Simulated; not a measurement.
# Li4Pb2Cd2, RPBE with spin-orbit coupling: a self-consistent calculation at fixed positions

Program: an electronic-structure code (development build), plane waves with its own PAW datasets. The cell is strained, with displaced atoms. It was generated, and needn't be a real material.

## Input

Lengths are in Å, energies in eV and positions fractional. Keys for the starting density, mixing and convergence are left out.

```yaml
crystal:
  lattice:
    - [-3.279913, 6.87374, 3.531015]
    - [3.409427, 0.059488, 3.541552]
    - [3.378332, 3.440788, 0.090583]
  atoms:
    - { symbol: Li, position: [0.113989, 0.351269, 0.249092] }
    - { symbol: Li, position: [0.602176, 0.929957, 0.234157] }
    - { symbol: Pb, position: [0.01158, 0.963289, 0.99483] }
    - { symbol: Pb, position: [0.488767, 0.591164, 0.957647] }
    - { symbol: Cd, position: [0.356819, 0.134632, 0.781109] }
    - { symbol: Cd, position: [0.888713, 0.663161, 0.774255] }
    - { symbol: Li, position: [0.236878, 0.777672, 0.48266] }
    - { symbol: Li, position: [0.761324, 0.259796, 0.547487] }
kpoints:
  mp_grid: { grid: [3, 4, 5], shift: [0.5, 0.5, 0.5] }
magnetization:
  noncollinear: true
  spin_orbit: true
scf:
  occupations: { method: methfessel_paxton, width: 0.0134 }
hamiltonian:
  pseudopotentials: { kind: paw_fr }
  xc: rpbe
basis:
  ecutwfc: 420
```

## Result

- Free energy: -41273.8261 eV per cell, -5159.2283 eV per atom (its zero depends on the PAW datasets)
- Energy extrapolated to zero smearing: -41273.8261 eV per cell
- Valence electrons: 80
- k-points at the start of the run: 30
- Spin: spinor wavefunctions, with every site's spin moment under 0.01 μB

Electrons near each atom are the smooth valence density's integral over a sphere (radii in Å: Li 1.40, Pb 1.40, Cd 1.40). The spheres may overlap, only waves up to 11 Å⁻¹ are summed, and the values aren't ionic charges.

| Atom | Electrons |
|---|---|
| Li 1 | 2.65 |
| Li 2 | 2.57 |
| Pb 3 | 12.26 |
| Pb 4 | 12.19 |
| Cd 5 | 18.85 |
| Cd 6 | 18.82 |
| Li 7 | 2.63 |
| Li 8 | 2.52 |

Long-wave Fourier components of the smooth valence density, as its integral over the cell times exp(-iG·r), in electrons:

| h k l | d, Å | Re | Im |
|---|---|---|---|
| 1 0 0 | 7.872 | 2.94 | -4.58 |
| 0 1 0 | 4.189 | 4.53 | 8.52 |
| 0 1 1 | 4.123 | -0.87 | 6.73 |
| 1 0 1 | 4.102 | 1.07 | -1.83 |
| 1 1 1 | 4.037 | 5.16 | -25.1 |
| 1 -1 0 | 3.946 | 17.0 | -24.5 |
| 2 0 0 | 3.936 | 14.8 | 26.5 |
| 0 0 1 | 3.899 | 20.1 | 29.6 |
| 1 1 0 | 3.492 | -12.4 | 0.62 |
| 2 0 1 | 3.423 | -12.2 | 5.26 |
| 1 -1 -1 | 3.360 | -11.4 | -9.00 |
| 2 1 1 | 3.224 | -8.02 | -0.69 |
| 2 -1 0 | 3.105 | -0.12 | -11.1 |
| 1 0 -1 | 3.095 | -1.29 | -1.99 |

This state isn't known to be the ground state.
